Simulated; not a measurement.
# Eu2Cl2O4H4, a composed functional: a self-consistent calculation at fixed positions

Program: an electronic-structure code (development build), plane waves with its own PAW datasets. The cell is a slab in vacuum. It was generated, and needn't be a real material.

## Input

Lengths are in Å, energies in eV and positions fractional. Keys for the starting density, mixing and convergence are left out.

```yaml
crystal:
  lattice:
    - [3.817889, 0.0, 0.0]
    - [-0.058542, -6.000212, 0.0]
    - [0.0, 0.0, 22.41473364]
  atoms:
    - { symbol: Eu, position: [0.238044, 0.035147, 0.53386502] }
    - { symbol: Eu, position: [0.736059, 0.511826, 0.45814236] }
    - { symbol: Cl, position: [0.695245, 0.839703, 0.62078514] }
    - { symbol: Cl, position: [0.232995, 0.733702, 0.37921486] }
    - { symbol: O, position: [0.707849, 0.896762, 0.47842998] }
    - { symbol: O, position: [0.21946, 0.645383, 0.52783221] }
    - { symbol: O, position: [0.741584, 0.259969, 0.54518075] }
    - { symbol: O, position: [0.225153, 0.312244, 0.45704419] }
    - { symbol: H, position: [0.74211, 0.95766, 0.43221051] }
    - { symbol: H, position: [0.231141, 0.624035, 0.56822291] }
    - { symbol: H, position: [0.700724, 0.322818, 0.58380398] }
    - { symbol: H, position: [0.241816, 0.241987, 0.41178903] }
kpoints:
  mp_grid: { grid: [5, 3, 1], shift: [0.5, 0.0, 0.0] }
magnetization:
  spin_polarized: false
scf:
  occupations: { method: cold, width: 0.0974 }
  lower_state_search: "off"
hamiltonian:
  pseudopotentials: { kind: paw }
  xc: { exchange: { pbe: 0.86, rpbe: 0.14 }, correlation: pbe }
efield:
  axis: 3
  dipole_correction: true
basis:
  ecutwfc: 420
```

## Result

- Free energy: -22027.1603 eV per cell, -1835.5967 eV per atom (its zero depends on the PAW datasets)
- Energy extrapolated to zero smearing: -22027.1522 eV per cell
- Valence electrons: 76
- k-points at the start of the run: 8
- Spin: not polarised

Electrons near each atom are the smooth valence density's integral over a sphere (radii in Å: Eu 1.40, Cl 1.28, O 0.95, H 0.66). The spheres may overlap, only waves up to 11 Å⁻¹ are summed, and the values aren't ionic charges.

| Atom | Electrons |
|---|---|
| Eu 1 | 14.73 |
| Eu 2 | 14.76 |
| Cl 3 | 6.19 |
| Cl 4 | 6.21 |
| O 5 | 5.74 |
| O 6 | 5.89 |
| O 7 | 5.88 |
| O 8 | 5.80 |
| H 9 | 0.77 |
| H 10 | 1.20 |
| H 11 | 1.07 |
| H 12 | 0.78 |

Long-wave Fourier components of the smooth valence density, as its integral over the cell times exp(-iG·r), in electrons:

| h k l | d, Å | Re | Im |
|---|---|---|---|
| 0 0 1 | 22.415 | -69.3 | -0.49 |
| 0 0 2 | 11.207 | 52.6 | 0.81 |
| 0 0 3 | 7.472 | -33.1 | -0.87 |
| 0 1 0 | 6.000 | 0.75 | 5.63 |
| 0 1 1 | 5.796 | 0.94 | 4.76 |
| 0 1 -1 | 5.796 | -1.54 | -10.6 |
| 0 0 4 | 5.604 | 17.7 | 0.65 |
| 0 1 2 | 5.290 | -2.65 | -16.3 |
| 0 1 -2 | 5.290 | 1.43 | 10.0 |
| 0 1 3 | 4.678 | 3.24 | 23.7 |
| 0 1 -3 | 4.678 | -1.18 | -7.39 |
| 0 0 5 | 4.483 | -8.93 | -0.21 |
| 0 1 4 | 4.095 | -2.19 | -23.9 |
| 0 1 -4 | 4.095 | 1.70 | 6.90 |

A later search on this cell and these settings reached a state 1.1 meV per atom lower, so the state above isn't the ground state.
